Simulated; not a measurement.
# Pd8Mg4, PBE: a self-consistent calculation at fixed positions

Program: an electronic-structure code (development build), plane waves with its own PAW datasets. The cell is a known structure type with other elements put in, then strained and with its atoms displaced. It was generated, and needn't be a real material.

## Input

Lengths are in Å, energies in eV and positions fractional. Keys for the starting density, mixing and convergence are left out.

```yaml
crystal:
  lattice:
    - [5.40175, -0.051873, -0.089499]
    - [-2.745799, 4.616435, 0.040627]
    - [-0.145182, -0.007722, 8.806468]
  atoms:
    - { symbol: Pd, position: [0.035524, 0.03443, 0.035583] }
    - { symbol: Pd, position: [0.885858, 0.93772, 0.481466] }
    - { symbol: Pd, position: [0.833093, 0.686897, 0.261254] }
    - { symbol: Pd, position: [0.140529, 0.785635, 0.789697] }
    - { symbol: Pd, position: [0.29038, 0.126476, 0.233896] }
    - { symbol: Pd, position: [0.159047, 0.370287, 0.733328] }
    - { symbol: Pd, position: [0.835404, 0.204206, 0.254281] }
    - { symbol: Pd, position: [0.706472, 0.850357, 0.718654] }
    - { symbol: Mg, position: [0.323939, 0.638991, 0.060317] }
    - { symbol: Mg, position: [0.735429, 0.356656, 0.544624] }
    - { symbol: Mg, position: [0.401007, 0.71511, 0.416916] }
    - { symbol: Mg, position: [0.711848, 0.315992, 0.953753] }
kpoints:
  mp_grid: { grid: [4, 4, 2], shift: [0.5, 0.0, 0.0] }
magnetization:
  spin_polarized: false
scf:
  occupations: { method: fermi_dirac }
  lower_state_search: "off"
hamiltonian:
  pseudopotentials: { kind: paw }
  xc: pbe
basis:
  ecutwfc: 420
```

## Result

- Free energy: -63477.0539 eV per cell, -5289.7545 eV per atom (its zero depends on the PAW datasets)
- Energy extrapolated to zero smearing: -63476.9232 eV per cell
- Valence electrons: 184
- k-points at the start of the run: 16
- Spin: not polarised

Electrons near each atom are the smooth valence density's integral over a sphere (radii in Å: Pd 1.40, Mg 1.40). The spheres may overlap, only waves up to 11 Å⁻¹ are summed, and the values aren't ionic charges.

| Atom | Electrons |
|---|---|
| Pd 1 | 17.75 |
| Pd 2 | 17.78 |
| Pd 3 | 17.66 |
| Pd 4 | 17.36 |
| Pd 5 | 17.84 |
| Pd 6 | 17.36 |
| Pd 7 | 17.44 |
| Pd 8 | 17.46 |
| Mg 9 | 8.85 |
| Mg 10 | 8.88 |
| Mg 11 | 9.09 |
| Mg 12 | 8.81 |

Long-wave Fourier components of the smooth valence density, as its integral over the cell times exp(-iG·r), in electrons:

| h k l | d, Å | Re | Im |
|---|---|---|---|
| 0 0 1 | 8.803 | -0.61 | -9.43 |
| 1 -1 0 | 4.694 | 20.0 | 10.0 |
| 1 0 0 | 4.615 | 37.2 | 12.2 |
| 0 1 0 | 4.590 | 23.2 | 7.37 |
| 0 0 2 | 4.401 | -32.6 | -3.05 |
| 1 -1 -1 | 4.190 | 12.8 | -2.65 |
| 1 0 -1 | 4.137 | -5.70 | -23.4 |
| 1 -1 1 | 4.095 | -20.9 | -18.6 |
| 0 1 -1 | 4.074 | 15.3 | 1.21 |
| 0 1 1 | 4.066 | -14.6 | -20.6 |
| 1 0 1 | 4.038 | 16.0 | -20.3 |
| 1 -1 -2 | 3.256 | -6.20 | 14.4 |
| 1 0 -2 | 3.233 | -5.70 | 9.81 |
| 0 1 -2 | 3.180 | 13.7 | -0.54 |

This state isn't known to be the ground state.
